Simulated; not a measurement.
# O6Mn2Ni2, a composed functional: a self-consistent calculation at fixed positions

Program: an electronic-structure code (development build), plane waves with its own PAW datasets. The cell is a known structure type with other elements put in, at an estimated volume. It was generated, and needn't be a real material.

## Input

Lengths are in Å, energies in eV and positions fractional. Keys for the starting density, mixing and convergence are left out.

```yaml
crystal:
  lattice:
    - [2.28006515, -4.3687825, 0.0]
    - [0.0, 2.77936929, -4.06940724]
    - [3.04543952, 4.3687825, 0.0]
  atoms:
    - { symbol: O, position: [0.53, 0.785, 0.67] }
    - { symbol: O, position: [0.215, 0.075, 0.67] }
    - { symbol: O, position: [0.925, 0.47, 0.67] }
    - { symbol: O, position: [0.47, 0.215, 0.33] }
    - { symbol: O, position: [0.785, 0.925, 0.33] }
    - { symbol: O, position: [0.075, 0.53, 0.33] }
    - { symbol: Mn, position: [0.142, 0.858, 0.426] }
    - { symbol: Mn, position: [0.858, 0.142, 0.574] }
    - { symbol: Ni, position: [0.352, 0.648, 0.056] }
    - { symbol: Ni, position: [0.648, 0.352, 0.944] }
kpoints:
  mp_grid: { grid: [5, 5, 4], shift: [0.5, 0.5, 0.5] }
magnetization:
  spin_polarized: false
scf:
  occupations: { method: fermi_dirac }
  lower_state_search: "off"
hamiltonian:
  pseudopotentials: { kind: paw }
  xc:
    exchange: { pbe: { weight: 1.0, kappa: 1.171, mu: 0.1337 } }
    correlation: lyp
basis:
  ecutwfc: 420
```

## Result

- Free energy: -22714.2540 eV per cell, -2271.4254 eV per atom (its zero depends on the PAW datasets)
- Energy extrapolated to zero smearing: -22714.0817 eV per cell
- Valence electrons: 102
- k-points at the start of the run: 50
- Spin: not polarised

Electrons near each atom are the smooth valence density's integral over a sphere (radii in Å: O 0.95, Mn 1.40, Ni 1.38). The spheres may overlap, only waves up to 11 Å⁻¹ are summed, and the values aren't ionic charges.

| Atom | Electrons |
|---|---|
| O 1 | 5.75 |
| O 2 | 5.75 |
| O 3 | 5.75 |
| O 4 | 5.75 |
| O 5 | 5.75 |
| O 6 | 5.75 |
| Mn 7 | 17.30 |
| Mn 8 | 17.30 |
| Ni 9 | 17.29 |
| Ni 10 | 17.29 |

Long-wave Fourier components of the smooth valence density, as its integral over the cell times exp(-iG·r), in electrons:

| h k l | d, Å | Re | Im |
|---|---|---|---|
| 0 0 1 | 4.502 | -8.00 | 0.00 |
| 0 1 0 | 4.069 | -1.95 | 0.00 |
| 1 0 0 | 4.069 | -1.95 | 0.00 |
| 1 -1 -1 | 4.069 | -1.95 | 0.00 |
| 0 1 1 | 3.608 | -16.5 | 0.00 |
| 1 -1 0 | 3.608 | -16.5 | 0.00 |
| 1 0 -1 | 3.608 | -16.5 | 0.00 |
| 0 1 -1 | 2.648 | -36.7 | 0.00 |
| 1 0 1 | 2.648 | -36.7 | 0.00 |
| 1 -1 -2 | 2.648 | -36.7 | 0.00 |
| 1 1 0 | 2.464 | 31.4 | 0.00 |
| 1 -2 -1 | 2.464 | 31.4 | 0.00 |
| 2 -1 -1 | 2.464 | 31.4 | 0.00 |
| 0 1 2 | 2.282 | -1.28 | 0.00 |

This state isn't known to be the ground state.
